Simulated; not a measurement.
# LiCs2Te6Ga, PBE: a self-consistent calculation at fixed positions

Program: an electronic-structure code (development build), plane waves with its own PAW datasets. The cell is a known structure type with other elements put in, at an estimated volume. It was generated, and needn't be a real material.

## Input

Lengths are in Å, energies in eV and positions fractional. Keys for the starting density, mixing and convergence are left out.

```yaml
crystal:
  lattice:
    - [3.770531, 6.530748, 0.0]
    - [-3.770531, 6.530748, 0.0]
    - [0.0, 0.0, 6.137596]
  atoms:
    - { symbol: Li, position: [0.0, 0.0, 0.5] }
    - { symbol: Cs, position: [0.3333, 0.3333, 0.2699] }
    - { symbol: Cs, position: [0.6666, 0.6667, 0.7301] }
    - { symbol: Te, position: [0.1388, 0.1392, 0.7618] }
    - { symbol: Te, position: [0.722, 0.1388, 0.7618] }
    - { symbol: Te, position: [0.1392, 0.722, 0.7618] }
    - { symbol: Te, position: [0.278, 0.8608, 0.2382] }
    - { symbol: Te, position: [0.8608, 0.8612, 0.2382] }
    - { symbol: Te, position: [0.8612, 0.278, 0.2382] }
    - { symbol: Ga, position: [0.0, 0.0, 0.0] }
kpoints:
  mp_grid: { grid: [3, 3, 3], shift: [0.0, 0.0, 0.5] }
magnetization:
  spin_polarized: false
scf:
  occupations: { method: fermi_dirac, width: 0.1164 }
  lower_state_search: "off"
hamiltonian:
  pseudopotentials: { kind: paw }
  xc: pbe
basis:
  ecutwfc: 420
```

## Result

- Free energy: -57204.1934 eV per cell, -5720.4193 eV per atom (its zero depends on the PAW datasets)
- Energy extrapolated to zero smearing: -57203.9793 eV per cell
- Valence electrons: 130
- k-points at the start of the run: 10
- Spin: not polarised

Electrons near each atom are the smooth valence density's integral over a sphere (radii in Å: Li 1.40, Cs 1.40, Te 1.40, Ga 1.40). The spheres may overlap, only waves up to 11 Å⁻¹ are summed, and the values aren't ionic charges.

| Atom | Electrons |
|---|---|
| Li 1 | 4.01 |
| Cs 2 | 6.70 |
| Cs 3 | 6.70 |
| Te 4 | 14.25 |
| Te 5 | 14.25 |
| Te 6 | 14.25 |
| Te 7 | 14.25 |
| Te 8 | 14.25 |
| Te 9 | 14.25 |
| Ga 10 | 13.67 |

Long-wave Fourier components of the smooth valence density, as its integral over the cell times exp(-iG·r), in electrons:

| h k l | d, Å | Re | Im |
|---|---|---|---|
| 0 1 0 | 6.531 | 38.7 | 0.00 |
| 1 0 0 | 6.531 | 38.7 | 0.00 |
| 1 1 0 | 6.531 | 38.7 | 0.00 |
| 0 0 1 | 6.138 | 13.6 | 0.00 |
| 0 1 1 | 4.473 | 15.5 | 0.00 |
| 0 1 -1 | 4.473 | 6.64 | 0.00 |
| 1 0 1 | 4.473 | 15.5 | 0.00 |
| 1 0 -1 | 4.473 | 6.64 | 0.00 |
| 1 1 1 | 4.473 | 6.64 | 0.00 |
| 1 1 -1 | 4.473 | 15.5 | 0.00 |
| 1 2 0 | 3.771 | 4.55 | 0.11 |
| 1 -1 0 | 3.771 | 4.55 | 0.11 |
| 2 1 0 | 3.771 | 4.55 | -0.10 |
| 0 2 0 | 3.265 | -17.9 | 0.00 |

This state isn't known to be the ground state.
